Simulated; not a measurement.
# Sb4Br4S4, PBE: a self-consistent calculation at fixed positions

Program: an electronic-structure code (development build), plane waves with its own PAW datasets. The cell is strained, with displaced atoms. It was generated, and needn't be a real material.

## Input

Lengths are in Å, energies in eV and positions fractional. Keys for the starting density, mixing and convergence are left out.

```yaml
crystal:
  lattice:
    - [8.0164, 0.035276, -0.022806]
    - [0.041811, 9.525603, 0.021598]
    - [-0.010961, 0.008759, 3.928194]
  atoms:
    - { symbol: Sb, position: [0.119269, 0.142897, 0.26954] }
    - { symbol: Sb, position: [0.860701, 0.85665, 0.742547] }
    - { symbol: Sb, position: [0.615203, 0.35249, 0.261603] }
    - { symbol: Sb, position: [0.370743, 0.642536, 0.758861] }
    - { symbol: Br, position: [0.534003, 0.82334, 0.297864] }
    - { symbol: Br, position: [0.494179, 0.179819, 0.775845] }
    - { symbol: Br, position: [0.016416, 0.678448, 0.203035] }
    - { symbol: Br, position: [0.985426, 0.346789, 0.774813] }
    - { symbol: S, position: [0.855108, 0.030212, 0.225286] }
    - { symbol: S, position: [0.15775, 0.972735, 0.703042] }
    - { symbol: S, position: [0.327313, 0.453779, 0.255612] }
    - { symbol: S, position: [0.689221, 0.541123, 0.749398] }
kpoints:
  mp_grid: { grid: [3, 2, 5], shift: [0.0, 0.5, 0.5] }
magnetization:
  spin_polarized: false
scf:
  occupations: { method: fermi_dirac }
  lower_state_search: "off"
hamiltonian:
  pseudopotentials: { kind: paw }
  xc: pbe
basis:
  ecutwfc: 420
```

## Result

- Free energy: -40682.5844 eV per cell, -3390.2154 eV per atom (its zero depends on the PAW datasets)
- Energy extrapolated to zero smearing: -40682.5842 eV per cell
- Valence electrons: 112
- k-points at the start of the run: 15
- Spin: not polarised

Electrons near each atom are the smooth valence density's integral over a sphere (radii in Å: Sb 1.40, Br 1.40, S 1.32). The spheres may overlap, only waves up to 11 Å⁻¹ are summed, and the values aren't ionic charges.

| Atom | Electrons |
|---|---|
| Sb 1 | 13.07 |
| Sb 2 | 12.92 |
| Sb 3 | 12.94 |
| Sb 4 | 12.83 |
| Br 5 | 6.06 |
| Br 6 | 6.11 |
| Br 7 | 6.07 |
| Br 8 | 6.04 |
| S 9 | 5.45 |
| S 10 | 5.38 |
| S 11 | 5.29 |
| S 12 | 5.21 |

Long-wave Fourier components of the smooth valence density, as its integral over the cell times exp(-iG·r), in electrons:

| h k l | d, Å | Re | Im |
|---|---|---|---|
| 0 1 0 | 9.525 | -0.39 | -0.08 |
| 1 0 0 | 8.016 | 0.96 | 1.33 |
| 1 1 0 | 6.160 | 19.4 | 1.75 |
| 1 -1 0 | 6.107 | 22.9 | 0.67 |
| 0 2 0 | 4.763 | -6.45 | 0.81 |
| 1 2 0 | 4.110 | -22.3 | -2.06 |
| 1 -2 0 | 4.079 | 28.3 | 0.45 |
| 2 0 0 | 4.008 | 8.75 | -1.04 |
| 0 0 1 | 3.928 | -1.31 | 0.20 |
| 2 1 0 | 3.706 | -25.8 | -4.86 |
| 2 -1 0 | 3.683 | 26.5 | 2.28 |
| 0 1 1 | 3.637 | -23.9 | -0.67 |
| 0 1 -1 | 3.626 | 19.1 | 1.23 |
| 1 0 -1 | 3.535 | 2.06 | 0.88 |

This state isn't known to be the ground state.
